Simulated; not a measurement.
# SrAs4Rh6, r2SCAN: a self-consistent calculation at fixed positions

Program: an electronic-structure code (development build), plane waves with its own PAW datasets. The cell is disordered. It was generated, and needn't be a real material.

## Input

Lengths are in Å, energies in eV and positions fractional. Keys for the starting density, mixing and convergence are left out.

```yaml
crystal:
  lattice:
    - [6.004331, -0.544392, 0.196752]
    - [-0.026632, 5.54363, -0.296923]
    - [-0.455432, -0.292712, 5.269711]
  atoms:
    - { symbol: Sr, position: [0.543245, 0.378292, 0.954126] }
    - { symbol: As, position: [0.950657, 0.223775, 0.268385] }
    - { symbol: As, position: [0.175823, 0.631644, 0.942038] }
    - { symbol: As, position: [0.962865, 0.265696, 0.841599] }
    - { symbol: Rh, position: [0.343588, 0.973054, 0.23491] }
    - { symbol: Rh, position: [0.673137, 0.94056, 0.682775] }
    - { symbol: Rh, position: [0.858938, 0.788057, 0.14895] }
    - { symbol: As, position: [0.618291, 0.285784, 0.447963] }
    - { symbol: Rh, position: [0.215052, 0.973319, 0.69023] }
    - { symbol: Rh, position: [0.923101, 0.601644, 0.566835] }
    - { symbol: Rh, position: [0.30156, 0.520061, 0.392835] }
kpoints:
  mp_grid: { grid: [3, 4, 4], shift: [0.5, 0.0, 0.5] }
magnetization:
  spin_polarized: false
scf:
  occupations: { method: fermi_dirac, width: 0.0676 }
  lower_state_search: "off"
hamiltonian:
  pseudopotentials: { kind: paw }
  xc: r2scan
basis:
  ecutwfc: 500
```

## Result

- Free energy: -61502.4231 eV per cell, -5591.1294 eV per atom (its zero depends on the PAW datasets)
- Energy extrapolated to zero smearing: -61502.3583 eV per cell
- Valence electrons: 172
- k-points at the start of the run: 24
- Spin: not polarised

Electrons near each atom are the smooth valence density's integral over a sphere (radii in Å: Sr 1.40, As 1.40, Rh 1.40). The spheres may overlap, only waves up to 11 Å⁻¹ are summed, and the values aren't ionic charges.

| Atom | Electrons |
|---|---|
| Sr 1 | 8.45 |
| As 2 | 14.57 |
| As 3 | 14.73 |
| As 4 | 14.73 |
| Rh 5 | 16.34 |
| Rh 6 | 16.34 |
| Rh 7 | 16.32 |
| As 8 | 14.77 |
| Rh 9 | 16.40 |
| Rh 10 | 16.73 |
| Rh 11 | 16.38 |

Long-wave Fourier components of the smooth valence density, as its integral over the cell times exp(-iG·r), in electrons:

| h k l | d, Å | Re | Im |
|---|---|---|---|
| 1 0 0 | 5.993 | 20.1 | -3.11 |
| 0 1 0 | 5.490 | 3.39 | 0.91 |
| 0 0 1 | 5.257 | -13.3 | -1.95 |
| 1 -1 0 | 4.272 | -20.9 | -4.01 |
| 1 0 -1 | 4.074 | 15.2 | -12.1 |
| 0 1 -1 | 4.032 | 6.24 | 0.93 |
| 1 1 0 | 3.856 | 1.00 | 7.15 |
| 1 0 1 | 3.841 | 6.19 | 0.69 |
| 0 1 1 | 3.599 | -0.35 | 11.3 |
| 1 -1 1 | 3.393 | 3.41 | 0.61 |
| 1 1 -1 | 3.300 | 0.78 | 2.02 |
| 1 -1 -1 | 3.244 | 6.22 | 15.0 |
| 2 0 0 | 2.997 | -8.58 | 12.2 |
| 1 1 1 | 2.948 | 5.77 | -7.94 |

This state isn't known to be the ground state.
